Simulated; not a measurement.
# Bi2EuClO4, a composed functional: a self-consistent calculation at fixed positions

Program: an electronic-structure code (development build), plane waves with its own PAW datasets. The cell is a known structure type with other elements put in, then strained and with its atoms displaced. It was generated, and needn't be a real material.

## Input

Lengths are in Å, energies in eV and positions fractional. Keys for the starting density, mixing and convergence are left out.

```yaml
crystal:
  lattice:
    - [3.842489, 0.006663, -0.089573]
    - [0.006663, 3.750157, -0.002279]
    - [-0.218277, -0.005555, 9.481678]
  atoms:
    - { symbol: Bi, position: [0.498861, 0.504111, 0.73648] }
    - { symbol: Bi, position: [0.50811, 0.498447, 0.261371] }
    - { symbol: Eu, position: [0.999272, 0.991634, 0.003072], spin: 7.0 }
    - { symbol: Cl, position: [0.99624, 0.992701, 0.49762] }
    - { symbol: O, position: [0.492667, 0.00689, 0.8574] }
    - { symbol: O, position: [0.003556, 0.502665, 0.851621] }
    - { symbol: O, position: [0.504643, 0.996787, 0.140673] }
    - { symbol: O, position: [0.01038, 0.501614, 0.146844] }
kpoints:
  mp_grid: { grid: [5, 5, 2], shift: [0.0, 0.5, 0.5] }
magnetization:
  spin_polarized: true
scf:
  occupations: { method: fermi_dirac }
hamiltonian:
  pseudopotentials: { kind: paw }
  xc:
    exchange: { pbe: { weight: 1.0, kappa: 1.185, mu: 0.2336 } }
    correlation: lda
basis:
  ecutwfc: 420
```

## Result

- Free energy: -37340.8684 eV per cell, -4667.6086 eV per atom (its zero depends on the PAW datasets)
- Energy extrapolated to zero smearing: -37340.8156 eV per cell
- Valence electrons: 78
- k-points at the start of the run: 25
- Spin: collinear
- Total spin moment of the cell: about 6.0 μB

Electrons near each atom are the smooth valence density's integral over a sphere (radii in Å: Bi 1.40, Eu 1.40, Cl 1.28, O 0.95). The spheres may overlap, only waves up to 11 Å⁻¹ are summed, and the values aren't ionic charges. The spin moments are the program's own, from other spheres that don't overlap.

| Atom | Electrons | Spin moment, μB |
|---|---|---|
| Bi 1 | 12.79 | 0.00 |
| Bi 2 | 12.79 | 0.00 |
| Eu 3 | 14.92 | 5.92 |
| Cl 4 | 6.24 | 0.00 |
| O 5 | 5.78 | -0.03 |
| O 6 | 5.78 | -0.04 |
| O 7 | 5.80 | -0.03 |
| O 8 | 5.80 | -0.03 |

Long-wave Fourier components of the smooth valence density, as the integral over the cell of the density times exp(-iG·r), in electrons:

| h k l | d, Å | Re | Im |
|---|---|---|---|
| 0 0 1 | 9.474 | 21.4 | -0.32 |
| 0 0 2 | 4.737 | -8.68 | -0.68 |
| 1 0 0 | 3.839 | -2.97 | 0.06 |
| 0 1 0 | 3.750 | -2.96 | 0.98 |
| 1 0 -1 | 3.617 | 7.31 | -0.12 |
| 1 0 1 | 3.502 | 8.55 | -0.68 |
| 0 1 -1 | 3.488 | 8.53 | 0.62 |
| 0 1 1 | 3.486 | 8.35 | 0.11 |
| 0 0 3 | 3.158 | -7.14 | -0.96 |
| 1 0 -2 | 3.053 | 28.6 | -0.05 |
| 0 1 -2 | 2.942 | 28.6 | 0.57 |
| 0 1 2 | 2.939 | 29.2 | 0.47 |
| 1 0 2 | 2.917 | 27.4 | -0.12 |
| 1 1 0 | 2.687 | 8.59 | 0.80 |

This state isn't known to be the ground state.
